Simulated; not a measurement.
# CrAs, PBEsol with spin-orbit coupling: a self-consistent calculation at fixed positions

Program: an electronic-structure code (development build), plane waves with its own PAW datasets. The cell is a known structure type with other elements put in, at an estimated volume. It was generated, and needn't be a real material.

## Input

Lengths are in Å, energies in eV and positions fractional. Keys for the starting density, mixing and convergence are left out.

```yaml
crystal:
  lattice:
    - [0.0, 2.78069668, 2.78069668]
    - [2.78069668, 0.0, 2.78069668]
    - [2.78069668, 2.78069668, 0.0]
  atoms:
    - { symbol: Cr, position: [0.0, 0.0, 0.0], spin: 3, spin_axis: [0.2795, -0.68306, -0.67477] }
    - { symbol: As, position: [0.25, 0.25, 0.25] }
kpoints:
  mp_grid: { grid: [6, 6, 6], shift: [0.0, 0.0, 0.0] }
magnetization:
  noncollinear: true
  spin_orbit: true
scf:
  occupations: { method: fermi_dirac }
hamiltonian:
  pseudopotentials: { kind: paw_fr }
  xc: pbesol
basis:
  ecutwfc: 420
```

## Result

- Free energy: -8161.6719 eV per cell, -4080.8360 eV per atom (its zero depends on the PAW datasets)
- Energy extrapolated to zero smearing: -8161.6542 eV per cell
- Valence electrons: 29
- k-points at the start of the run: 216
- Spin: spinor wavefunctions
- Total spin moment of the cell: about (0.8, -2.0, -2.0) μB

Electrons near each atom are the smooth valence density's integral over a sphere (radii in Å: Cr 1.40, As 1.40). The spheres may overlap, only waves up to 11 Å⁻¹ are summed, and the values aren't ionic charges. The spin moments are the program's own, under a smooth weight round each atom that overlaps its neighbours', so an atom can show some of a neighbour's spin and they needn't add up to the total.

| Atom | Electrons | Spin moment (x, y, z), μB |
|---|---|---|
| Cr 1 | 13.32 | 0.75, -1.83, -1.81 |
| As 2 | 14.33 | -0.02, 0.05, 0.05 |

Long-wave Fourier components of the smooth valence density, as the integral over the cell of the density times exp(-iG·r), in electrons:

| h k l | d, Å | Re | Im |
|---|---|---|---|
| 0 0 1 | 3.211 | 9.73 | -10.5 |
| 0 1 0 | 3.211 | 9.73 | -10.5 |
| 1 0 0 | 3.211 | 9.73 | -10.5 |
| 1 1 1 | 3.211 | 9.73 | 10.5 |
| 0 1 1 | 2.781 | -0.66 | 0.00 |
| 1 0 1 | 2.781 | -0.66 | 0.00 |
| 1 1 0 | 2.781 | -0.66 | 0.00 |
| 0 1 -1 | 1.966 | 13.6 | 0.00 |
| 1 0 -1 | 1.966 | 13.6 | 0.00 |
| 1 1 2 | 1.966 | 13.6 | 0.00 |
| 1 2 1 | 1.966 | 13.6 | 0.00 |
| 1 -1 0 | 1.966 | 13.6 | 0.00 |
| 2 1 1 | 1.966 | 13.6 | 0.00 |
| 0 1 2 | 1.677 | 5.33 | 5.80 |

This state isn't known to be the ground state.
